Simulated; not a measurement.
# Mo2Pt4Ge6, PBE: a self-consistent calculation at fixed positions

Program: an electronic-structure code (development build), plane waves with its own PAW datasets. The cell is a known structure type with other elements put in, then strained and with its atoms displaced. It was generated, and needn't be a real material.

## Input

Lengths are in Å, energies in eV and positions fractional. Keys for the starting density, mixing and convergence are left out.

```yaml
crystal:
  lattice:
    - [3.600744, 0.004612, 0.009143]
    - [0.012112, 9.467516, -0.043387]
    - [0.014386, -0.025993, 5.657222]
  atoms:
    - { symbol: Mo, position: [0.943193, 0.62764, 0.982887] }
    - { symbol: Mo, position: [0.987585, 0.40288, 0.495354] }
    - { symbol: Pt, position: [0.519612, 0.024661, 0.988275] }
    - { symbol: Pt, position: [0.493698, 0.968486, 0.533533] }
    - { symbol: Pt, position: [0.986338, 0.272258, 0.029182] }
    - { symbol: Pt, position: [0.007231, 0.723395, 0.477711] }
    - { symbol: Ge, position: [0.483169, 0.215927, 0.696159] }
    - { symbol: Ge, position: [0.47845, 0.802538, 0.162991] }
    - { symbol: Ge, position: [0.46978, 0.44787, 0.175707] }
    - { symbol: Ge, position: [0.538856, 0.573606, 0.666863] }
    - { symbol: Ge, position: [0.979372, 0.130476, 0.331371] }
    - { symbol: Ge, position: [0.069681, 0.867764, 0.865588] }
kpoints:
  mp_grid: { grid: [5, 2, 3], shift: [0.0, 0.0, 0.5] }
magnetization:
  spin_polarized: false
scf:
  occupations: { method: fermi_dirac }
  lower_state_search: "off"
hamiltonian:
  pseudopotentials: { kind: paw }
  xc: pbe
basis:
  ecutwfc: 420
```

## Result

- Free energy: -85775.4619 eV per cell, -7147.9552 eV per atom (its zero depends on the PAW datasets)
- Energy extrapolated to zero smearing: -85775.4066 eV per cell
- Valence electrons: 184
- k-points at the start of the run: 16
- Spin: not polarised

Electrons near each atom are the smooth valence density's integral over a sphere (radii in Å: Mo 1.40, Pt 1.40, Ge 1.40). The spheres may overlap, only waves up to 11 Å⁻¹ are summed, and the values aren't ionic charges.

| Atom | Electrons |
|---|---|
| Mo 1 | 12.85 |
| Mo 2 | 12.71 |
| Pt 3 | 17.39 |
| Pt 4 | 17.18 |
| Pt 5 | 17.31 |
| Pt 6 | 17.15 |
| Ge 7 | 13.18 |
| Ge 8 | 13.56 |
| Ge 9 | 13.20 |
| Ge 10 | 13.44 |
| Ge 11 | 13.40 |
| Ge 12 | 13.63 |

Long-wave Fourier components of the smooth valence density, as its integral over the cell times exp(-iG·r), in electrons:

| h k l | d, Å | Re | Im |
|---|---|---|---|
| 0 1 0 | 9.467 | 9.15 | 3.92 |
| 0 0 1 | 5.657 | 3.95 | -0.45 |
| 0 1 -1 | 4.876 | 8.63 | -7.31 |
| 0 1 1 | 4.837 | 1.26 | -1.11 |
| 0 2 0 | 4.734 | -2.59 | -0.17 |
| 0 2 -1 | 3.647 | -10.2 | 2.31 |
| 0 2 1 | 3.614 | 2.42 | 8.57 |
| 1 0 0 | 3.601 | -3.89 | 0.40 |
| 1 1 0 | 3.368 | -10.7 | -5.95 |
| 1 -1 0 | 3.363 | -16.2 | -3.76 |
| 0 3 0 | 3.156 | 0.68 | 3.05 |
| 1 0 1 | 3.045 | -0.90 | -8.80 |
| 1 0 -1 | 3.031 | -1.12 | 8.04 |
| 1 -1 1 | 2.901 | 27.6 | 1.16 |

This state isn't known to be the ground state.
